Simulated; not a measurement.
# C4Pd4Cd2, a composed functional: a self-consistent calculation at fixed positions

Program: an electronic-structure code (development build), plane waves with its own PAW datasets. The cell is a known structure type with other elements put in, then strained and with its atoms displaced. It was generated, and needn't be a real material.

## Input

Lengths are in Å, energies in eV and positions fractional. Keys for the starting density, mixing and convergence are left out.

```yaml
crystal:
  lattice:
    - [0.004525, 4.946643, 0.024882]
    - [4.315385, -2.46939, -0.016139]
    - [1.623202, -0.031801, -6.678972]
  atoms:
    - { symbol: C, position: [0.446425, 0.686891, 0.657022] }
    - { symbol: C, position: [0.788677, 0.277579, 0.872493] }
    - { symbol: C, position: [0.440368, 0.248063, 0.369221] }
    - { symbol: C, position: [0.21427, 0.705405, 0.150937] }
    - { symbol: Pd, position: [0.2258, 0.258671, 0.992878] }
    - { symbol: Pd, position: [0.038223, 0.728085, 0.50229] }
    - { symbol: Pd, position: [0.702541, 0.656063, 0.018808] }
    - { symbol: Pd, position: [0.039731, 0.298234, 0.492706] }
    - { symbol: Cd, position: [0.135371, 0.99472, 0.765769] }
    - { symbol: Cd, position: [0.865827, 0.013821, 0.262316] }
kpoints:
  mp_grid: { grid: [4, 4, 3], shift: [0.5, 0.0, 0.5] }
magnetization:
  spin_polarized: false
scf:
  occupations: { method: cold, width: 0.0211 }
  lower_state_search: "off"
hamiltonian:
  pseudopotentials: { kind: paw }
  xc: { exchange: slater, correlation: lda }
basis:
  ecutwfc: 420
```

## Result

- Free energy: -44559.3565 eV per cell, -4455.9357 eV per atom (its zero depends on the PAW datasets)
- Energy extrapolated to zero smearing: -44559.3566 eV per cell
- Valence electrons: 128
- k-points at the start of the run: 24
- Spin: not polarised

Electrons near each atom are the smooth valence density's integral over a sphere (radii in Å: C 1.06, Pd 1.40, Cd 1.40). The spheres may overlap, only waves up to 11 Å⁻¹ are summed, and the values aren't ionic charges.

| Atom | Electrons |
|---|---|
| C 1 | 3.09 |
| C 2 | 3.08 |
| C 3 | 3.14 |
| C 4 | 3.08 |
| Pd 5 | 18.03 |
| Pd 6 | 17.82 |
| Pd 7 | 17.55 |
| Pd 8 | 17.96 |
| Cd 9 | 19.58 |
| Cd 10 | 19.48 |

Long-wave Fourier components of the smooth valence density, as its integral over the cell times exp(-iG·r), in electrons:

| h k l | d, Å | Re | Im |
|---|---|---|---|
| 0 0 1 | 6.677 | 0.46 | -1.70 |
| 1 0 0 | 4.269 | 42.9 | -9.49 |
| 1 -1 0 | 4.253 | 36.8 | 0.80 |
| 0 1 0 | 4.195 | 14.7 | -3.02 |
| 0 1 1 | 4.005 | -3.01 | -2.16 |
| 1 -1 -1 | 3.817 | 7.73 | -2.96 |
| 1 0 1 | 3.795 | -3.08 | 5.19 |
| 1 0 -1 | 3.427 | -42.5 | 5.36 |
| 1 -1 1 | 3.395 | 45.3 | -4.15 |
| 0 0 2 | 3.339 | 19.4 | 4.33 |
| 0 1 -1 | 3.224 | -1.29 | -2.72 |
| 0 1 2 | 2.979 | -24.7 | 4.62 |
| 1 -1 -2 | 2.808 | -0.41 | -3.03 |
| 1 0 2 | 2.785 | 4.14 | -0.62 |

This state isn't known to be the ground state.
